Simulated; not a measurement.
# Cu4Ho3Si4, r2SCAN: a self-consistent calculation at fixed positions

Program: an electronic-structure code (development build), plane waves with its own PAW datasets. The cell is a known structure type with other elements put in, at an estimated volume. It was generated, and needn't be a real material.

## Input

Lengths are in Å, energies in eV and positions fractional. Keys for the starting density, mixing and convergence are left out.

```yaml
crystal:
  lattice:
    - [0.0, 0.0, 4.040781]
    - [0.0, -6.405089, 0.0]
    - [6.709037, 3.202544, -2.020391]
  atoms:
    - { symbol: Cu, position: [0.3288, 0.1448, 0.6576] }
    - { symbol: Cu, position: [0.6712, 0.8552, 0.3424] }
    - { symbol: Cu, position: [0.3288, 0.5128, 0.6576] }
    - { symbol: Cu, position: [0.6712, 0.4872, 0.3424] }
    - { symbol: Ho, position: [0.1324, 0.1324, 0.2648] }
    - { symbol: Ho, position: [0.8676, 0.8676, 0.7352] }
    - { symbol: Si, position: [0.217, 0.717, 0.434] }
    - { symbol: Si, position: [0.783, 0.283, 0.566] }
    - { symbol: Ho, position: [0.0, 0.5, 0.0] }
    - { symbol: Si, position: [0.5, 0.808, 0.0] }
    - { symbol: Si, position: [0.5, 0.192, 0.0] }
kpoints:
  mp_grid: { grid: [5, 3, 3], shift: [0.0, 0.0, 0.0] }
magnetization:
  spin_polarized: false
scf:
  occupations: { method: fermi_dirac }
hamiltonian:
  pseudopotentials: { kind: paw }
  xc: r2scan
basis:
  ecutwfc: 500
```

## Result

- Free energy: -63071.1062 eV per cell, -5733.7369 eV per atom (its zero depends on the PAW datasets)
- Energy extrapolated to zero smearing: -63070.5417 eV per cell
- Valence electrons: 155
- k-points at the start of the run: 23 (the crystal's symmetry wasn't imposed)
- Spin: not polarised

Electrons near each atom are the smooth valence density's integral over a sphere (radii in Å: Cu 1.40, Ho 1.40, Si 1.40). The spheres may overlap, only waves up to 11 Å⁻¹ are summed, and the values aren't ionic charges.

| Atom | Electrons |
|---|---|
| Cu 1 | 18.94 |
| Cu 2 | 18.94 |
| Cu 3 | 18.94 |
| Cu 4 | 18.94 |
| Ho 5 | 18.99 |
| Ho 6 | 18.99 |
| Si 7 | 3.60 |
| Si 8 | 3.60 |
| Ho 9 | 19.06 |
| Si 10 | 3.59 |
| Si 11 | 3.59 |

Long-wave Fourier components of the smooth valence density, as its integral over the cell times exp(-iG·r), in electrons:

| h k l | d, Å | Re | Im |
|---|---|---|---|
| 0 0 1 | 6.709 | -23.3 | 0.00 |
| 0 1 0 | 5.780 | -6.20 | 0.00 |
| 0 1 -1 | 5.780 | -6.20 | 0.00 |
| 1 0 -1 | 3.869 | 3.33 | 0.00 |
| 1 0 0 | 3.869 | 3.33 | 0.00 |
| 0 1 1 | 3.667 | -11.1 | 0.00 |
| 0 1 -2 | 3.667 | -11.1 | 0.00 |
| 1 1 -1 | 3.417 | 35.4 | 0.00 |
| 1 -1 0 | 3.417 | 35.4 | 0.00 |
| 0 0 2 | 3.354 | -33.5 | 0.00 |
| 0 2 -1 | 3.203 | 2.53 | 0.00 |
| 1 -1 -1 | 3.045 | -27.9 | 0.00 |
| 1 1 -2 | 3.045 | -27.9 | 0.00 |
| 1 1 0 | 3.045 | -27.9 | 0.00 |

This state isn't known to be the ground state.
